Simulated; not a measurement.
# H2Y2C, PBE: a self-consistent calculation at fixed positions

Program: an electronic-structure code (development build), plane waves with its own PAW datasets. The cell is strained, with displaced atoms. It was generated, and needn't be a real material.

## Input

Lengths are in Å, energies in eV and positions fractional. Keys for the starting density, mixing and convergence are left out.

```yaml
crystal:
  lattice:
    - [1.886162, 3.229476, -0.028024]
    - [-1.726414, 3.137246, -0.062271]
    - [0.056185, -0.085527, 5.897326]
  atoms:
    - { symbol: H, position: [0.270036, 0.374477, 0.667588] }
    - { symbol: H, position: [0.733489, 0.592934, 0.37286] }
    - { symbol: "Y", position: [0.228053, 0.360318, 0.271695] }
    - { symbol: "Y", position: [0.597221, 0.756311, 0.766598] }
    - { symbol: C, position: [0.939704, 0.041705, 0.99452] }
kpoints:
  mp_grid: { grid: [6, 6, 3], shift: [0.0, 0.0, 0.0] }
magnetization:
  spin_polarized: false
scf:
  occupations: { method: fermi_dirac, width: 0.0245 }
  lower_state_search: "off"
hamiltonian:
  pseudopotentials: { kind: paw }
  xc: pbe
basis:
  ecutwfc: 420
```

## Result

- Free energy: -7980.9458 eV per cell, -1596.1892 eV per atom (its zero depends on the PAW datasets)
- Energy extrapolated to zero smearing: -7980.9415 eV per cell
- Valence electrons: 28
- k-points at the start of the run: 56
- Spin: not polarised

Electrons near each atom are the smooth valence density's integral over a sphere (radii in Å: H 0.66, Y 1.40, C 1.06). The spheres may overlap, only waves up to 11 Å⁻¹ are summed, and the values aren't ionic charges.

| Atom | Electrons |
|---|---|
| H 1 | 0.71 |
| H 2 | 0.76 |
| Y 3 | 9.05 |
| Y 4 | 9.03 |
| C 5 | 3.56 |

Long-wave Fourier components of the smooth valence density, as its integral over the cell times exp(-iG·r), in electrons:

| h k l | d, Å | Re | Im |
|---|---|---|---|
| 0 0 1 | 5.895 | 2.33 | 0.32 |
| 1 0 0 | 3.209 | -1.62 | -1.35 |
| 1 1 0 | 3.179 | -6.49 | -1.29 |
| 0 1 0 | 3.072 | -2.04 | 0.46 |
| 0 0 2 | 2.947 | -8.10 | 2.70 |
| 1 1 -1 | 2.833 | -2.52 | -1.44 |
| 1 0 1 | 2.822 | -4.77 | -2.99 |
| 1 0 -1 | 2.815 | 8.18 | 6.19 |
| 1 1 1 | 2.764 | 8.23 | 0.76 |
| 0 1 -1 | 2.760 | 10.9 | -2.86 |
| 0 1 1 | 2.690 | -4.21 | 3.58 |
| 1 1 -2 | 2.194 | 5.41 | 1.95 |
| 1 0 2 | 2.174 | 2.94 | 1.76 |
| 1 0 -2 | 2.168 | 4.17 | 2.39 |

This state isn't known to be the ground state.
